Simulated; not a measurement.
# Mn3IrN, PBE +U: a self-consistent calculation at fixed positions

Program: an electronic-structure code (development build), plane waves with its own PAW datasets. The cell is a crystal's, with a point defect. It was generated, and needn't be a real material.

## Input

Lengths are in Å, energies in eV and positions fractional. Keys for the starting density, mixing and convergence are left out.

```yaml
crystal:
  lattice:
    - [3.992943, -0.031978, -0.00754]
    - [-0.031978, 3.9383, -0.029941]
    - [-0.00754, -0.029941, 3.971368]
  atoms:
    - { symbol: Mn, position: [0.991924, 0.991699, 0.969982], spin: 4.5 }
    - { symbol: Mn, position: [0.992539, 0.493641, 0.4885], spin: 4.5 }
    - { symbol: Mn, position: [0.526298, 0.996657, 0.500289], spin: -4.5 }
    - { symbol: Ir, position: [0.475087, 0.484335, 0.977694], spin: -1.0 }
    - { symbol: "N", position: [0.502072, 0.510315, 0.514076], spin: 0.0 }
kpoints:
  mp_grid: { grid: [5, 5, 5], shift: [0.5, 0.5, 0.0] }
magnetization:
  spin_polarized: true
scf:
  occupations: { method: fermi_dirac }
hamiltonian:
  pseudopotentials: { kind: paw }
  xc: pbe
  hubbard:
    projectors: all-electron-ortho-atomic
    sites:
      - { species: Ir, l: d, u_eff: 0.93 }
      - { species: Mn, l: d, u_eff: 2.56 }
basis:
  ecutwfc: 420
```

## Result

- Free energy: -24010.5972 eV per cell, -4802.1194 eV per atom (its zero depends on the PAW datasets)
- Energy extrapolated to zero smearing: -24010.5577 eV per cell
- Valence electrons: 67
- k-points at the start of the run: 63
- Spin: collinear
- Total spin moment of the cell: about 4.2 μB

Electrons near each atom are the smooth valence density's integral over a sphere (radii in Å: Mn 1.40, Ir 1.40, N 1.02). The spheres may overlap, only waves up to 11 Å⁻¹ are summed, and the values aren't ionic charges. The spin moments are the program's own, from other spheres that don't overlap.

| Atom | Electrons | Spin moment, μB |
|---|---|---|
| Mn 1 | 14.25 | 4.05 |
| Mn 2 | 14.78 | 3.17 |
| Mn 3 | 14.84 | -3.20 |
| Ir 4 | 16.49 | 0.06 |
| N 5 | 5.32 | 0.03 |

Long-wave Fourier components of the smooth valence density, as its integral over the cell times exp(-iG·r), in electrons:

| h k l | d, Å | Re | Im |
|---|---|---|---|
| 1 0 0 | 3.993 | -4.10 | 1.25 |
| 0 0 1 | 3.971 | -3.72 | 3.49 |
| 0 1 0 | 3.938 | -4.35 | -0.58 |
| 1 -1 0 | 2.826 | 2.61 | 2.49 |
| 1 0 -1 | 2.821 | 3.48 | -2.67 |
| 0 1 -1 | 2.817 | 3.65 | -1.46 |
| 1 0 1 | 2.810 | 3.76 | -3.59 |
| 1 1 0 | 2.781 | 2.12 | 3.65 |
| 0 1 1 | 2.775 | 3.62 | 0.57 |
| 1 -1 1 | 2.312 | 29.9 | 2.19 |
| 1 -1 -1 | 2.294 | 29.8 | -4.69 |
| 1 1 -1 | 2.293 | 29.9 | -1.03 |
| 1 1 1 | 2.264 | 28.6 | 5.66 |
| 2 0 0 | 1.996 | 29.4 | 0.69 |

This state isn't known to be the ground state.
